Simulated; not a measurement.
# Si2TmNi2, PBE +U: a self-consistent calculation at fixed positions

Program: an electronic-structure code (development build), plane waves with its own PAW datasets. The cell is a known structure type with other elements put in, at an estimated volume. It was generated, and needn't be a real material.

## Input

Lengths are in Å, energies in eV and positions fractional. Keys for the starting density, mixing and convergence are left out.

```yaml
crystal:
  lattice:
    - [0.0, 4.00505649, 0.0]
    - [4.00505649, 0.0, 0.0]
    - [2.00252825, 2.00252825, -4.77415131]
  atoms:
    - { symbol: Si, position: [0.372, 0.372, 0.256] }
    - { symbol: Si, position: [0.628, 0.628, 0.744] }
    - { symbol: Tm, position: [0.0, 0.0, 0.0] }
    - { symbol: Ni, position: [0.25, 0.75, 0.5] }
    - { symbol: Ni, position: [0.75, 0.25, 0.5] }
kpoints:
  mp_grid: { grid: [5, 5, 4], shift: [0.5, 0.5, 0.0] }
magnetization:
  spin_polarized: true
scf:
  occupations: { method: fermi_dirac }
hamiltonian:
  pseudopotentials: { kind: paw }
  xc: pbe
  hubbard:
    projectors: all-electron-ortho-atomic
    sites:
      - { species: Ni, l: d, u_eff: 5.3 }
      - { species: Tm, l: f, u_eff: 4.72 }
basis:
  ecutwfc: 420
```

## Result

- Free energy: -25860.8465 eV per cell, -5172.1693 eV per atom (its zero depends on the PAW datasets)
- Energy extrapolated to zero smearing: -25860.7699 eV per cell
- Valence electrons: 67
- k-points at the start of the run: 51 (the crystal's symmetry wasn't imposed)
- Spin: collinear
- Total spin moment of the cell: about 1.7 μB

Electrons near each atom are the smooth valence density's integral over a sphere (radii in Å: Si 1.40, Tm 1.40, Ni 1.38). The spheres may overlap, only waves up to 11 Å⁻¹ are summed, and the values aren't ionic charges. The spin moments are the program's own, from other spheres that don't overlap.

| Atom | Electrons | Spin moment, μB |
|---|---|---|
| Si 1 | 3.66 | 0.00 |
| Si 2 | 3.66 | 0.00 |
| Tm 3 | 20.75 | 1.65 |
| Ni 4 | 18.02 | 0.02 |
| Ni 5 | 18.02 | 0.02 |

Long-wave Fourier components of the smooth valence density, as its integral over the cell times exp(-iG·r), in electrons:

| h k l | d, Å | Re | Im |
|---|---|---|---|
| 0 0 1 | 4.774 | -13.0 | 0.00 |
| 0 1 1 | 3.693 | 15.0 | 0.00 |
| 1 0 1 | 3.693 | 15.0 | 0.00 |
| 0 1 0 | 3.693 | 15.0 | 0.00 |
| 1 0 0 | 3.693 | 15.0 | 0.00 |
| 1 1 1 | 2.832 | -9.77 | 0.00 |
| 1 -1 0 | 2.832 | -9.77 | 0.00 |
| 0 1 2 | 2.492 | 14.6 | 0.00 |
| 1 0 2 | 2.492 | 14.6 | 0.00 |
| 0 1 -1 | 2.492 | 14.6 | 0.00 |
| 1 0 -1 | 2.492 | 14.6 | 0.00 |
| 1 1 2 | 2.436 | 38.0 | 0.00 |
| 1 -1 1 | 2.436 | 38.0 | 0.00 |
| 1 -1 -1 | 2.436 | 38.0 | 0.00 |

This state isn't known to be the ground state. An open f shell has many self-consistent states, and a run often ends in a higher one.
